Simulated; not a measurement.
# Fe4NdMn, PBE: a self-consistent calculation at fixed positions

Program: an electronic-structure code (development build), plane waves with its own PAW datasets. The cell is a crystal's, with a point defect. It was generated, and needn't be a real material.

## Input

Lengths are in Å, energies in eV and positions fractional. Keys for the starting density, mixing and convergence are left out.

```yaml
crystal:
  lattice:
    - [2.557469, 4.298698, 0.009508]
    - [-2.470482, 4.248476, -0.029906]
    - [0.032858, -0.009818, 4.170069]
  atoms:
    - { symbol: Fe, position: [0.518193, 0.48855, 0.496836] }
    - { symbol: Fe, position: [0.503012, 0.990382, 0.500063] }
    - { symbol: Fe, position: [0.002526, 0.500824, 0.504004] }
    - { symbol: Nd, position: [0.983892, 0.006605, 0.995337] }
    - { symbol: Fe, position: [0.315493, 0.328589, 0.00584] }
    - { symbol: Mn, position: [0.659342, 0.667185, 0.988385] }
kpoints:
  mp_grid: { grid: [4, 4, 4], shift: [0.0, 0.0, 0.5] }
magnetization:
  spin_polarized: false
scf:
  occupations: { method: fermi_dirac }
  lower_state_search: "off"
hamiltonian:
  pseudopotentials: { kind: paw }
  xc: pbe
basis:
  ecutwfc: 420
```

## Result

- Free energy: -29148.8522 eV per cell, -4858.1420 eV per atom (its zero depends on the PAW datasets)
- Energy extrapolated to zero smearing: -29148.4594 eV per cell
- Valence electrons: 93
- k-points at the start of the run: 32
- Spin: not polarised

Electrons near each atom are the smooth valence density's integral over a sphere (radii in Å: Fe 1.40, Nd 1.40, Mn 1.40). The spheres may overlap, only waves up to 11 Å⁻¹ are summed, and the values aren't ionic charges.

| Atom | Electrons |
|---|---|
| Fe 1 | 15.88 |
| Fe 2 | 15.89 |
| Fe 3 | 15.87 |
| Nd 4 | 11.64 |
| Fe 5 | 15.82 |
| Mn 6 | 14.73 |

Long-wave Fourier components of the smooth valence density, as its integral over the cell times exp(-iG·r), in electrons:

| h k l | d, Å | Re | Im |
|---|---|---|---|
| 1 0 0 | 4.372 | -16.1 | 0.67 |
| 0 1 0 | 4.295 | -16.6 | -1.56 |
| 1 1 0 | 4.273 | -18.1 | -0.70 |
| 0 0 1 | 4.170 | -5.24 | 0.75 |
| 1 0 1 | 3.034 | 6.75 | -1.98 |
| 0 1 -1 | 3.016 | 8.44 | -1.24 |
| 1 0 -1 | 3.001 | 8.69 | -2.89 |
| 1 1 -1 | 2.992 | 5.06 | 1.34 |
| 1 1 1 | 2.977 | 6.97 | 0.49 |
| 0 1 1 | 2.968 | 6.21 | -1.33 |
| 1 -1 0 | 2.513 | 13.9 | 1.05 |
| 2 1 0 | 2.500 | 13.7 | 6.33 |
| 1 2 0 | 2.457 | 13.6 | 0.59 |
| 2 0 0 | 2.186 | 21.1 | -2.67 |

This state isn't known to be the ground state.
